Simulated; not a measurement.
# B2Ga4, BLYP: a self-consistent calculation at fixed positions

Program: an electronic-structure code (development build), plane waves with its own PAW datasets. The cell is a known structure type with other elements put in, at an estimated volume, with no exact symmetry. It was generated, and needn't be a real material.

## Input

Lengths are in Å, energies in eV and positions fractional. Keys for the starting density, mixing and convergence are left out.

```yaml
crystal:
  lattice:
    - [4.09675476, 0.08020563, 0.05861477]
    - [-1.97891672, 3.47042901, -0.0823753]
    - [0.09423281, -0.0985118, 6.55943012]
  atoms:
    - { symbol: B, position: [0.932318, 0.006886, 0.259898] }
    - { symbol: B, position: [0.983661, 0.986282, 0.731018] }
    - { symbol: Ga, position: [0.319288, 0.614519, 0.429367] }
    - { symbol: Ga, position: [0.657664, 0.434208, 0.983071] }
    - { symbol: Ga, position: [0.287278, 0.636838, 0.046051] }
    - { symbol: Ga, position: [0.655491, 0.338804, 0.557344] }
kpoints:
  mp_grid: { grid: [5, 5, 3], shift: [0.0, 0.0, 0.0] }
magnetization:
  spin_polarized: false
scf:
  occupations: { method: gaussian, width: 0.0928 }
  lower_state_search: "off"
hamiltonian:
  pseudopotentials: { kind: paw }
  xc: blyp
basis:
  ecutwfc: 420
```

## Result

- Free energy: -15476.1915 eV per cell, -2579.3653 eV per atom (its zero depends on the PAW datasets)
- Energy extrapolated to zero smearing: -15476.1855 eV per cell
- Valence electrons: 58
- k-points at the start of the run: 38
- Spin: not polarised

Electrons near each atom are the smooth valence density's integral over a sphere (radii in Å: B 1.15, Ga 1.40). The spheres may overlap, only waves up to 11 Å⁻¹ are summed, and the values aren't ionic charges.

| Atom | Electrons |
|---|---|
| B 1 | 2.26 |
| B 2 | 2.17 |
| Ga 3 | 12.20 |
| Ga 4 | 12.36 |
| Ga 5 | 12.39 |
| Ga 6 | 12.10 |

Long-wave Fourier components of the smooth valence density, as its integral over the cell times exp(-iG·r), in electrons:

| h k l | d, Å | Re | Im |
|---|---|---|---|
| 0 0 1 | 6.555 | 0.90 | -3.04 |
| 1 0 0 | 3.598 | -14.3 | -1.27 |
| 0 1 0 | 3.507 | -24.8 | 1.72 |
| 1 -1 0 | 3.475 | -7.71 | -0.48 |
| 0 0 2 | 3.277 | 27.5 | -2.26 |
| 1 0 1 | 3.168 | -8.31 | -0.56 |
| 1 0 -1 | 3.141 | 10.3 | -0.61 |
| 0 1 -1 | 3.133 | -11.3 | 2.81 |
| 1 -1 1 | 3.123 | 12.5 | -0.41 |
| 0 1 1 | 3.053 | 3.96 | 6.86 |
| 1 -1 -1 | 3.020 | -8.36 | -3.58 |
| 1 0 2 | 2.435 | -8.61 | 0.34 |
| 1 -1 2 | 2.434 | -13.6 | -0.17 |
| 0 1 -2 | 2.433 | -15.6 | 0.76 |

This state isn't known to be the ground state.
